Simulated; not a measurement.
# P2Ir6, PBE: a self-consistent calculation at fixed positions

Program: an electronic-structure code (development build), plane waves with its own PAW datasets. The cell is a known structure type with other elements put in, then strained and with its atoms displaced. It was generated, and needn't be a real material.

## Input

Lengths are in Å, energies in eV and positions fractional. Keys for the starting density, mixing and convergence are left out.

```yaml
crystal:
  lattice:
    - [5.298457, -0.096932, 0.152384]
    - [-0.077926, 4.39595, 0.155627]
    - [0.128914, 0.163769, 4.724034]
  atoms:
    - { symbol: P, position: [0.999451, 0.004376, 0.322507] }
    - { symbol: P, position: [0.505569, 0.497274, 0.671773] }
    - { symbol: Ir, position: [0.250506, 0.005687, 0.830536] }
    - { symbol: Ir, position: [0.755183, 0.003091, 0.829425] }
    - { symbol: Ir, position: [0.761688, 0.495414, 0.156083] }
    - { symbol: Ir, position: [0.253377, 0.499641, 0.167945] }
    - { symbol: Ir, position: [0.004517, 0.493222, 0.676779] }
    - { symbol: Ir, position: [0.496941, 0.999843, 0.349486] }
kpoints:
  mp_grid: { grid: [4, 4, 4], shift: [0.5, 0.5, 0.0] }
magnetization:
  spin_polarized: false
scf:
  occupations: { method: fermi_dirac }
  lower_state_search: "off"
hamiltonian:
  pseudopotentials: { kind: paw }
  xc: pbe
basis:
  ecutwfc: 420
```

## Result

- Free energy: -73120.0569 eV per cell, -9140.0071 eV per atom (its zero depends on the PAW datasets)
- Energy extrapolated to zero smearing: -73119.9289 eV per cell
- Valence electrons: 112
- k-points at the start of the run: 32
- Spin: not polarised

Electrons near each atom are the smooth valence density's integral over a sphere (radii in Å: P 1.39, Ir 1.40). The spheres may overlap, only waves up to 11 Å⁻¹ are summed, and the values aren't ionic charges.

| Atom | Electrons |
|---|---|
| P 1 | 4.82 |
| P 2 | 4.84 |
| Ir 3 | 16.31 |
| Ir 4 | 16.30 |
| Ir 5 | 16.28 |
| Ir 6 | 16.26 |
| Ir 7 | 16.30 |
| Ir 8 | 16.22 |

Long-wave Fourier components of the smooth valence density, as its integral over the cell times exp(-iG·r), in electrons:

| h k l | d, Å | Re | Im |
|---|---|---|---|
| 1 0 0 | 5.289 | 1.15 | -0.58 |
| 0 0 1 | 4.709 | 10.4 | 1.80 |
| 0 1 0 | 4.385 | 0.01 | -1.82 |
| 1 0 1 | 3.623 | 1.77 | 16.3 |
| 1 -1 0 | 3.442 | -18.3 | 0.60 |
| 1 0 -1 | 3.420 | 2.59 | -14.1 |
| 0 1 1 | 3.330 | -1.79 | 15.1 |
| 1 1 0 | 3.313 | -17.7 | -0.47 |
| 0 1 -1 | 3.101 | -2.92 | -14.9 |
| 1 1 1 | 2.833 | 8.53 | -0.97 |
| 1 -1 -1 | 2.804 | 8.24 | -0.99 |
| 1 -1 1 | 2.755 | 7.64 | -0.61 |
| 2 0 0 | 2.645 | -14.8 | 2.03 |
| 1 1 -1 | 2.601 | 7.32 | 0.04 |

This state isn't known to be the ground state.
